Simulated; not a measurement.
# Lu2B4Co6, a composed functional: a self-consistent calculation at fixed positions

Program: an electronic-structure code (development build), plane waves with its own PAW datasets. The cell is a slab in vacuum. It was generated, and needn't be a real material.

## Input

Lengths are in Å, energies in eV and positions fractional. Keys for the starting density, mixing and convergence are left out.

```yaml
crystal:
  lattice:
    - [5.799959, 0.0, 0.0]
    - [-2.125976, 4.585632, 0.0]
    - [0.0, 0.0, 21.31645934]
  atoms:
    - { symbol: Lu, position: [0.736689, 0.854116, 0.47733768] }
    - { symbol: Lu, position: [0.411863, 0.715002, 0.6012471] }
    - { symbol: B, position: [0.488524, 0.232486, 0.43310487] }
    - { symbol: B, position: [0.197878, 0.083256, 0.55284012] }
    - { symbol: B, position: [0.277368, 0.651521, 0.3987529] }
    - { symbol: B, position: [0.974154, 0.485107, 0.51547045] }
    - { symbol: Co, position: [0.900421, 0.447137, 0.41682363] }
    - { symbol: Co, position: [0.581246, 0.307398, 0.53747097] }
    - { symbol: Co, position: [0.215786, 0.346088, 0.47875982] }
    - { symbol: Co, position: [0.906388, 0.219282, 0.5938408] }
    - { symbol: Co, position: [0.221073, 0.845229, 0.47061565] }
    - { symbol: Co, position: [0.894016, 0.692542, 0.59568627] }
kpoints:
  mp_grid: { grid: [4, 4, 1], shift: [0.5, 0.0, 0.0] }
magnetization:
  spin_polarized: false
scf:
  occupations: { method: fermi_dirac }
  lower_state_search: "off"
hamiltonian:
  pseudopotentials: { kind: paw }
  xc: { exchange: { slater: 0.26, rpbe: 0.74 }, correlation: lda }
efield:
  axis: 3
  dipole_correction: true
basis:
  ecutwfc: 420
```

## Result

- Free energy: -60918.8739 eV per cell, -5076.5728 eV per atom (its zero depends on the PAW datasets)
- Energy extrapolated to zero smearing: -60918.6879 eV per cell
- Valence electrons: 164
- k-points at the start of the run: 8
- Spin: not polarised

Electrons near each atom are the smooth valence density's integral over a sphere (radii in Å: Lu 1.40, B 1.15, Co 1.39). The spheres may overlap, only waves up to 11 Å⁻¹ are summed, and the values aren't ionic charges.

| Atom | Electrons |
|---|---|
| Lu 1 | 22.87 |
| Lu 2 | 22.79 |
| B 3 | 2.55 |
| B 4 | 2.81 |
| B 5 | 2.58 |
| B 6 | 3.05 |
| Co 7 | 16.80 |
| Co 8 | 17.05 |
| Co 9 | 17.27 |
| Co 10 | 16.73 |
| Co 11 | 17.38 |
| Co 12 | 16.74 |

Long-wave Fourier components of the smooth valence density, as its integral over the cell times exp(-iG·r), in electrons:

| h k l | d, Å | Re | Im |
|---|---|---|---|
| 0 0 1 | 21.317 | -148 | 18.5 |
| 0 0 2 | 10.658 | 105 | -27.3 |
| 0 0 3 | 7.106 | -51.0 | 21.3 |
| 0 0 4 | 5.329 | 4.77 | -2.37 |
| 1 0 0 | 5.262 | 10.1 | 10.3 |
| 1 0 1 | 5.109 | -11.5 | -13.9 |
| 1 0 -1 | 5.109 | -5.03 | -3.53 |
| 1 0 2 | 4.718 | 9.07 | 13.7 |
| 1 0 -2 | 4.718 | -2.79 | -5.01 |
| 0 1 0 | 4.586 | -14.8 | 15.5 |
| 1 -1 0 | 4.526 | -11.4 | 12.1 |
| 0 1 1 | 4.483 | 4.20 | -11.7 |
| 0 1 -1 | 4.483 | 18.8 | -12.8 |
| 1 -1 1 | 4.428 | 0.08 | -7.82 |

This state isn't known to be the ground state.
